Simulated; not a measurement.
# BiO8Cr2Ni, a composed functional: a self-consistent calculation at fixed positions

Program: an electronic-structure code (development build), plane waves with its own PAW datasets. The cell is a known structure type with other elements put in, at an estimated volume. It was generated, and needn't be a real material.

## Input

Lengths are in Å, energies in eV and positions fractional. Keys for the starting density, mixing and convergence are left out.

```yaml
crystal:
  lattice:
    - [0.0, 4.989356, 0.0]
    - [4.989356, 0.0, 0.0]
    - [2.494678, 2.494678, -5.818065]
  atoms:
    - { symbol: Bi, position: [0.5, 0.5, 0.0] }
    - { symbol: O, position: [0.2014, 0.3248, 0.8494] }
    - { symbol: O, position: [0.6752, 0.0508, 0.1506] }
    - { symbol: O, position: [0.9492, 0.8258, 0.8494] }
    - { symbol: O, position: [0.1742, 0.7986, 0.1506] }
    - { symbol: Cr, position: [0.0, 0.0, 0.0] }
    - { symbol: O, position: [0.7886, 0.4021, 0.6616] }
    - { symbol: O, position: [0.5979, 0.4502, 0.3384] }
    - { symbol: O, position: [0.5498, 0.9363, 0.6616] }
    - { symbol: O, position: [0.0637, 0.2114, 0.3384] }
    - { symbol: Ni, position: [0.25, 0.75, 0.5] }
    - { symbol: Cr, position: [0.75, 0.25, 0.5] }
kpoints:
  mp_grid: { grid: [4, 4, 3], shift: [0.5, 0.5, 0.5] }
magnetization:
  spin_polarized: false
scf:
  occupations: { method: fermi_dirac }
  lower_state_search: "off"
hamiltonian:
  pseudopotentials: { kind: paw }
  xc:
    exchange: { pbe: { weight: 1.0, kappa: 0.785, mu: 0.143 } }
    correlation: { pbe: { weight: 1.0, beta: 0.0511 } }
basis:
  ecutwfc: 420
```

## Result

- Free energy: -29287.2178 eV per cell, -2440.6015 eV per atom (its zero depends on the PAW datasets)
- Energy extrapolated to zero smearing: -29287.0704 eV per cell
- Valence electrons: 109
- k-points at the start of the run: 24
- Spin: not polarised

Electrons near each atom are the smooth valence density's integral over a sphere (radii in Å: Bi 1.40, O 0.95, Cr 1.40, Ni 1.38). The spheres may overlap, only waves up to 11 Å⁻¹ are summed, and the values aren't ionic charges.

| Atom | Electrons |
|---|---|
| Bi 1 | 12.51 |
| O 2 | 5.69 |
| O 3 | 5.69 |
| O 4 | 5.69 |
| O 5 | 5.69 |
| Cr 6 | 16.85 |
| O 7 | 5.73 |
| O 8 | 5.73 |
| O 9 | 5.73 |
| O 10 | 5.73 |
| Ni 11 | 16.77 |
| Cr 12 | 17.48 |

Long-wave Fourier components of the smooth valence density, as its integral over the cell times exp(-iG·r), in electrons:

| h k l | d, Å | Re | Im |
|---|---|---|---|
| 0 0 1 | 5.818 | -3.11 | 0.00 |
| 0 1 0 | 4.586 | 3.98 | -0.10 |
| 0 1 1 | 4.586 | 3.98 | 0.10 |
| 1 0 0 | 4.586 | 3.98 | 0.10 |
| 1 0 1 | 4.586 | 3.98 | -0.10 |
| 1 1 1 | 3.528 | -6.88 | 0.00 |
| 1 -1 0 | 3.528 | -6.88 | 0.00 |
| 0 1 2 | 3.062 | 7.90 | -2.19 |
| 0 1 -1 | 3.062 | 7.90 | 2.19 |
| 1 0 2 | 3.062 | 7.90 | 2.19 |
| 1 0 -1 | 3.062 | 7.90 | -2.19 |
| 1 1 0 | 3.017 | 40.5 | 0.03 |
| 1 1 2 | 3.017 | 40.5 | -0.03 |
| 1 -1 1 | 3.017 | 40.5 | 0.03 |

This state isn't known to be the ground state.
